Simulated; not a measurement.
# La2Au2Ge2, PBE +U with spin-orbit coupling: a self-consistent calculation at fixed positions

Program: an electronic-structure code (development build), plane waves with its own PAW datasets. The cell is strained, with displaced atoms. It was generated, and needn't be a real material.

## Input

Lengths are in Å, energies in eV and positions fractional. Keys for the starting density, mixing and convergence are left out.

```yaml
crystal:
  lattice:
    - [4.707452, 0.019939, -0.06872]
    - [-2.336459, 3.854407, -0.012148]
    - [-0.12568, -0.098215, 8.241978]
  atoms:
    - { symbol: La, position: [0.92906, 0.936598, 0.039327] }
    - { symbol: La, position: [0.960973, 0.028989, 0.508669] }
    - { symbol: Au, position: [0.313913, 0.621348, 0.226728] }
    - { symbol: Au, position: [0.609702, 0.39581, 0.771417] }
    - { symbol: Ge, position: [0.310077, 0.653317, 0.749271] }
    - { symbol: Ge, position: [0.548904, 0.265541, 0.297543] }
kpoints:
  mp_grid: { grid: [5, 5, 3], shift: [0.5, 0.5, 0.5] }
magnetization:
  noncollinear: true
  spin_orbit: true
scf:
  occupations: { method: fermi_dirac }
hamiltonian:
  pseudopotentials: { kind: paw_fr }
  xc: pbe
  hubbard:
    projectors: all-electron-ortho-atomic
    sites: [{ species: Au, l: d, u_eff: 1.43 }]
basis:
  ecutwfc: 420
```

## Result

- Free energy: -47477.8531 eV per cell, -7912.9755 eV per atom (its zero depends on the PAW datasets)
- Energy extrapolated to zero smearing: -47477.8107 eV per cell
- Valence electrons: 88
- k-points at the start of the run: 38
- Spin: spinor wavefunctions, with every site's spin moment under 0.01 μB

Electrons near each atom are the smooth valence density's integral over a sphere (radii in Å: La 1.40, Au 1.40, Ge 1.40). The spheres may overlap, only waves up to 11 Å⁻¹ are summed, and the values aren't ionic charges.

| Atom | Electrons |
|---|---|
| La 1 | 8.18 |
| La 2 | 8.16 |
| Au 3 | 18.04 |
| Au 4 | 17.99 |
| Ge 5 | 13.13 |
| Ge 6 | 13.10 |

Eigenvalues of the Hubbard occupation matrices (spin and orbital together):

- Au 3 5d: 0.93 0.93 0.94 0.94 0.96 0.96 0.96 0.96 0.97 0.97
- Au 4 5d: 0.93 0.93 0.95 0.95 0.96 0.96 0.97 0.97 0.98 0.98

Long-wave Fourier components of the smooth valence density, as the integral over the cell of the density times exp(-iG·r), in electrons:

| h k l | d, Å | Re | Im |
|---|---|---|---|
| 0 0 1 | 8.238 | 0.74 | -1.16 |
| 0 0 2 | 4.119 | -37.1 | 2.33 |
| 1 0 0 | 4.034 | -20.4 | -7.12 |
| 1 -1 0 | 4.005 | 0.93 | 0.54 |
| 0 1 0 | 3.864 | -17.9 | 0.40 |
| 1 0 -1 | 3.678 | 7.75 | -0.42 |
| 1 -1 -1 | 3.620 | -5.84 | -1.72 |
| 1 -1 1 | 3.583 | 7.25 | 4.14 |
| 1 0 1 | 3.570 | -6.84 | -0.84 |
| 0 1 -1 | 3.530 | -1.78 | 13.1 |
| 0 1 1 | 3.466 | -4.10 | -0.69 |
| 1 0 -2 | 2.938 | 36.4 | 20.1 |
| 1 -1 -2 | 2.890 | 3.20 | 3.32 |
| 1 -1 2 | 2.853 | 26.0 | 0.57 |

This state isn't known to be the ground state.
